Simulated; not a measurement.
# Gd2Cr2Ge6, PBE: a self-consistent calculation at fixed positions

Program: an electronic-structure code (development build), plane waves with its own PAW datasets. The cell is a known structure type with other elements put in, at an estimated volume. It was generated, and needn't be a real material.

## Input

Lengths are in Å, energies in eV and positions fractional. Keys for the starting density, mixing and convergence are left out.

```yaml
crystal:
  lattice:
    - [6.04100063, 0.0, 0.0]
    - [-3.02050031, 5.23166359, 0.0]
    - [0.0, 0.0, 5.62078263]
  atoms:
    - { symbol: Gd, position: [0.3333, 0.6667, 0.75], spin: -7.0 }
    - { symbol: Gd, position: [0.6666, 0.3333, 0.25], spin: -7.0 }
    - { symbol: Cr, position: [0.0, 0.0, 0.0], spin: 3.0 }
    - { symbol: Cr, position: [0.0, 0.0, 0.5], spin: 3.0 }
    - { symbol: Ge, position: [0.19308, 0.3862, 0.25], spin: 0.0 }
    - { symbol: Ge, position: [0.80688, 0.19308, 0.75], spin: 0.0 }
    - { symbol: Ge, position: [0.6138, 0.80688, 0.25], spin: 0.0 }
    - { symbol: Ge, position: [0.80692, 0.6138, 0.75], spin: 0.0 }
    - { symbol: Ge, position: [0.19312, 0.80692, 0.25], spin: 0.0 }
    - { symbol: Ge, position: [0.3862, 0.19312, 0.75], spin: 0.0 }
kpoints:
  mp_grid: { grid: [4, 4, 3], shift: [0.0, 0.0, 0.0] }
magnetization:
  spin_polarized: true
  magnetic_field: 7.36
scf:
  occupations: { method: fermi_dirac, width: 0.1103 }
hamiltonian:
  pseudopotentials: { kind: paw }
  xc: pbe
basis:
  ecutwfc: 420
```

## Result

- Free energy: -51193.7922 eV per cell, -5119.3792 eV per atom (its zero depends on the PAW datasets)
- Energy extrapolated to zero smearing: -51193.6886 eV per cell
- Valence electrons: 148
- k-points at the start of the run: 20
- Spin: collinear
- Total spin moment of the cell: about 11.0 μB

Electrons near each atom are the smooth valence density's integral over a sphere (radii in Å: Gd 1.40, Cr 1.40, Ge 1.40). The spheres may overlap, only waves up to 11 Å⁻¹ are summed, and the values aren't ionic charges. The spin moments are the program's own, from other spheres that don't overlap.

| Atom | Electrons | Spin moment, μB |
|---|---|---|
| Gd 1 | 15.80 | 6.89 |
| Gd 2 | 15.80 | 6.89 |
| Cr 3 | 13.70 | -1.42 |
| Cr 4 | 13.70 | -1.42 |
| Ge 5 | 13.23 | 0.01 |
| Ge 6 | 13.23 | 0.01 |
| Ge 7 | 13.23 | 0.01 |
| Ge 8 | 13.23 | 0.01 |
| Ge 9 | 13.23 | 0.01 |
| Ge 10 | 13.23 | 0.01 |

Long-wave Fourier components of the smooth valence density, as its integral over the cell times exp(-iG·r), in electrons:

| h k l | d, Å | Re | Im |
|---|---|---|---|
| 0 1 0 | 5.232 | 8.39 | 0.00 |
| 1 0 0 | 5.232 | 8.38 | 0.00 |
| 1 -1 0 | 5.232 | 8.38 | 0.00 |
| 0 1 1 | 3.829 | 5.04 | 0.00 |
| 0 1 -1 | 3.829 | -5.04 | 0.00 |
| 1 0 1 | 3.829 | -5.05 | 0.01 |
| 1 0 -1 | 3.829 | 5.05 | -0.01 |
| 1 -1 1 | 3.829 | 5.05 | -0.01 |
| 1 -1 -1 | 3.829 | -5.05 | 0.01 |
| 1 1 0 | 3.021 | 25.0 | 0.01 |
| 1 -2 0 | 3.021 | 25.0 | 0.01 |
| 2 -1 0 | 3.021 | 25.0 | 0.01 |
| 0 0 2 | 2.810 | -57.4 | 0.00 |
| 0 2 0 | 2.616 | -16.4 | 0.00 |

This state isn't known to be the ground state.
